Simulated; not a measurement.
# Ge2OK2Pb2, RPBE: a self-consistent calculation at fixed positions

Program: an electronic-structure code (development build), plane waves with its own PAW datasets. The cell is a known structure type with other elements put in, then strained and with its atoms displaced. It was generated, and needn't be a real material.

## Input

Lengths are in Å, energies in eV and positions fractional. Keys for the starting density, mixing and convergence are left out.

```yaml
crystal:
  lattice:
    - [2.835508, 4.8438, -0.019081]
    - [-2.827445, 4.839145, 0.013268]
    - [-0.043611, -0.004524, 7.599953]
  atoms:
    - { symbol: Ge, position: [0.011777, 0.988187, 0.284045] }
    - { symbol: Ge, position: [0.992919, 0.00575, 0.723297] }
    - { symbol: O, position: [0.005047, 0.997473, 0.497923] }
    - { symbol: K, position: [0.329159, 0.325842, 0.505697] }
    - { symbol: K, position: [0.669659, 0.668256, 0.503505] }
    - { symbol: Pb, position: [0.335445, 0.327357, 0.004656] }
    - { symbol: Pb, position: [0.662691, 0.672755, 0.002522] }
kpoints:
  mp_grid: { grid: [4, 4, 3], shift: [0.0, 0.5, 0.5] }
magnetization:
  spin_polarized: false
scf:
  occupations: { method: fermi_dirac }
  lower_state_search: "off"
hamiltonian:
  pseudopotentials: { kind: paw }
  xc: rpbe
basis:
  ecutwfc: 420
```

## Result

- Free energy: -36095.3992 eV per cell, -5156.4856 eV per atom (its zero depends on the PAW datasets)
- Energy extrapolated to zero smearing: -36095.3416 eV per cell
- Valence electrons: 80
- k-points at the start of the run: 24
- Spin: not polarised

Electrons near each atom are the smooth valence density's integral over a sphere (radii in Å: Ge 1.40, O 0.95, K 1.40, Pb 1.40). The spheres may overlap, only waves up to 11 Å⁻¹ are summed, and the values aren't ionic charges.

| Atom | Electrons |
|---|---|
| Ge 1 | 13.66 |
| Ge 2 | 13.32 |
| O 3 | 5.96 |
| K 4 | 7.86 |
| K 5 | 7.86 |
| Pb 6 | 11.90 |
| Pb 7 | 11.90 |

Long-wave Fourier components of the smooth valence density, as its integral over the cell times exp(-iG·r), in electrons:

| h k l | d, Å | Re | Im |
|---|---|---|---|
| 0 0 1 | 7.600 | -1.31 | -0.06 |
| 1 0 0 | 4.892 | 11.4 | -0.61 |
| 0 1 0 | 4.885 | 12.5 | 0.42 |
| 1 1 0 | 4.841 | 10.6 | -0.21 |
| 1 0 -1 | 4.133 | -12.0 | 0.12 |
| 0 1 1 | 4.127 | -11.3 | 0.02 |
| 1 0 1 | 4.094 | -14.7 | 0.32 |
| 0 1 -1 | 4.092 | -13.6 | -0.17 |
| 1 1 -1 | 4.085 | -12.4 | 0.10 |
| 1 1 1 | 4.081 | -12.5 | 0.22 |
| 0 0 2 | 3.800 | 14.6 | -0.47 |
| 1 0 -2 | 3.016 | -26.2 | -1.50 |
| 0 1 2 | 3.013 | -25.9 | 1.19 |
| 1 1 -2 | 2.991 | -26.8 | -1.92 |

This state isn't known to be the ground state.
